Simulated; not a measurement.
# Cd2Re4Zr2Se8, LDA: a self-consistent calculation at fixed positions

Program: an electronic-structure code (development build), plane waves with its own PAW datasets. The cell is a known structure type with other elements put in, then strained and with its atoms displaced. It was generated, and needn't be a real material.

## Input

Lengths are in Å, energies in eV and positions fractional. Keys for the starting density, mixing and convergence are left out.

```yaml
crystal:
  lattice:
    - [0.157617, 7.975132, -0.045741]
    - [7.235585, -3.839598, 0.099152]
    - [2.038669, 0.078344, -6.204234]
  atoms:
    - { symbol: Cd, position: [0.620272, 0.012021, 0.741415] }
    - { symbol: Cd, position: [0.370974, 0.982984, 0.25993] }
    - { symbol: Re, position: [0.613472, 0.488233, 0.788809] }
    - { symbol: Re, position: [0.115382, 0.494146, 0.714464] }
    - { symbol: Re, position: [0.367014, 0.48938, 0.23788] }
    - { symbol: Re, position: [0.877396, 0.496102, 0.289552] }
    - { symbol: Zr, position: [0.104292, 0.99663, 0.762482] }
    - { symbol: Zr, position: [0.883485, 0.980115, 0.265297] }
    - { symbol: Se, position: [0.220911, 0.206302, 0.000947] }
    - { symbol: Se, position: [0.987516, 0.785189, 0.498295] }
    - { symbol: Se, position: [0.793298, 0.801659, 0.007943] }
    - { symbol: Se, position: [0.994665, 0.192918, 0.499521] }
    - { symbol: Se, position: [0.470616, 0.24616, 0.530107] }
    - { symbol: Se, position: [0.244972, 0.798409, 0.966311] }
    - { symbol: Se, position: [0.552638, 0.79369, 0.451803] }
    - { symbol: Se, position: [0.744918, 0.203392, 0.035948] }
kpoints:
  mp_grid: { grid: [3, 3, 3], shift: [0.0, 0.0, 0.5] }
magnetization:
  spin_polarized: false
scf:
  occupations: { method: fermi_dirac }
  lower_state_search: "off"
hamiltonian:
  pseudopotentials: { kind: paw }
  xc: lda
basis:
  ecutwfc: 420
```

## Result

- Free energy: -109871.4596 eV per cell, -6866.9662 eV per atom (its zero depends on the PAW datasets)
- Energy extrapolated to zero smearing: -109871.0313 eV per cell
- Valence electrons: 252
- k-points at the start of the run: 14
- Spin: not polarised

Electrons near each atom are the smooth valence density's integral over a sphere (radii in Å: Cd 1.40, Re 1.40, Zr 1.40, Se 1.40). The spheres may overlap, only waves up to 11 Å⁻¹ are summed, and the values aren't ionic charges.

| Atom | Electrons |
|---|---|
| Cd 1 | 18.72 |
| Cd 2 | 18.75 |
| Re 3 | 13.04 |
| Re 4 | 12.99 |
| Re 5 | 13.03 |
| Re 6 | 13.02 |
| Zr 7 | 10.38 |
| Zr 8 | 10.55 |
| Se 9 | 15.12 |
| Se 10 | 15.25 |
| Se 11 | 15.23 |
| Se 12 | 15.23 |
| Se 13 | 14.96 |
| Se 14 | 15.04 |
| Se 15 | 15.07 |
| Se 16 | 14.94 |

Long-wave Fourier components of the smooth valence density, as its integral over the cell times exp(-iG·r), in electrons:

| h k l | d, Å | Re | Im |
|---|---|---|---|
| 1 0 0 | 7.024 | -2.10 | 2.63 |
| 0 1 0 | 6.970 | 34.1 | -0.83 |
| 1 -1 0 | 6.819 | 1.14 | -2.45 |
| 0 0 1 | 6.225 | -3.94 | -3.06 |
| 0 1 1 | 5.549 | 10.0 | -1.14 |
| 1 0 1 | 5.088 | -5.94 | -3.07 |
| 1 -1 -1 | 4.948 | 0.66 | -1.93 |
| 1 0 -1 | 4.322 | 4.15 | -3.93 |
| 1 -1 1 | 4.312 | -4.02 | -4.33 |
| 1 1 0 | 4.075 | -10.1 | 6.61 |
| 0 1 -1 | 4.072 | -1.63 | 0.82 |
| 2 -1 0 | 3.985 | 0.50 | -0.10 |
| 1 -2 0 | 3.955 | -13.5 | 4.87 |
| 1 1 1 | 3.933 | -4.51 | 0.92 |

This state isn't known to be the ground state.
